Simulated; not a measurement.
# Co2As4, PBE +U: a self-consistent calculation at fixed positions

Program: an electronic-structure code (development build), plane waves with its own PAW datasets. The cell is a known structure type with other elements put in, at an estimated volume. It was generated, and needn't be a real material.

## Input

Lengths are in Å, energies in eV and positions fractional. Keys for the starting density, mixing and convergence are left out.

```yaml
crystal:
  lattice:
    - [0.0, 3.192792, 0.0]
    - [4.386219, -1.596396, 0.0]
    - [-0.726186, 1.596396, -6.508777]
  atoms:
    - { symbol: Co, position: [0.8452, 0.3922, 0.7018], spin: 3.0 }
    - { symbol: Co, position: [0.1548, 0.6078, 0.2982], spin: 3.0 }
    - { symbol: As, position: [0.1665, 0.2568, 0.9688] }
    - { symbol: As, position: [0.8785, 0.7432, 0.0312] }
    - { symbol: As, position: [0.5933, 0.8021, 0.6067] }
    - { symbol: As, position: [0.3979, 0.1979, 0.3933] }
kpoints:
  mp_grid: { grid: [6, 4, 3], shift: [0.0, 0.0, 0.0] }
magnetization:
  spin_polarized: true
scf:
  occupations: { method: fermi_dirac }
hamiltonian:
  pseudopotentials: { kind: paw }
  xc: pbe
  hubbard:
    sites: [{ species: Co, l: d, u_eff: 3.54 }]
    projectors: all-electron-ortho-atomic
basis:
  ecutwfc: 420
```

## Result

- Free energy: -29671.2765 eV per cell, -4945.2128 eV per atom (its zero depends on the PAW datasets)
- Energy extrapolated to zero smearing: -29671.2364 eV per cell
- Valence electrons: 94
- k-points at the start of the run: 38
- Spin: collinear
- Total spin moment of the cell: about 2.3 μB

Electrons near each atom are the smooth valence density's integral over a sphere (radii in Å: Co 1.39, As 1.40). The spheres may overlap, only waves up to 11 Å⁻¹ are summed, and the values aren't ionic charges. The spin moments are the program's own, from other spheres that don't overlap.

| Atom | Electrons | Spin moment, μB |
|---|---|---|
| Co 1 | 16.85 | 1.36 |
| Co 2 | 16.85 | 1.36 |
| As 3 | 14.30 | -0.06 |
| As 4 | 14.30 | -0.06 |
| As 5 | 14.07 | -0.04 |
| As 6 | 14.07 | -0.03 |

Long-wave Fourier components of the smooth valence density, as its integral over the cell times exp(-iG·r), in electrons:

| h k l | d, Å | Re | Im |
|---|---|---|---|
| 0 0 1 | 6.509 | -4.07 | 0.00 |
| 0 1 0 | 4.359 | -16.0 | 0.00 |
| 0 1 -1 | 3.823 | -7.98 | 0.00 |
| 0 1 1 | 3.449 | 7.41 | 0.00 |
| 0 0 2 | 3.254 | 2.62 | 0.00 |
| 1 0 0 | 2.946 | 10.1 | -2.17 |
| 1 -1 1 | 2.946 | 10.0 | -2.17 |
| 1 0 1 | 2.897 | -3.47 | -1.95 |
| 1 -1 0 | 2.897 | -3.48 | -1.94 |
| 0 1 -2 | 2.759 | 0.09 | 0.00 |
| 1 0 -1 | 2.512 | 39.6 | -0.62 |
| 1 -1 2 | 2.512 | 39.6 | -0.62 |
| 0 1 2 | 2.479 | 29.8 | 0.00 |
| 1 0 2 | 2.424 | 21.3 | -1.94 |

This state isn't known to be the ground state.
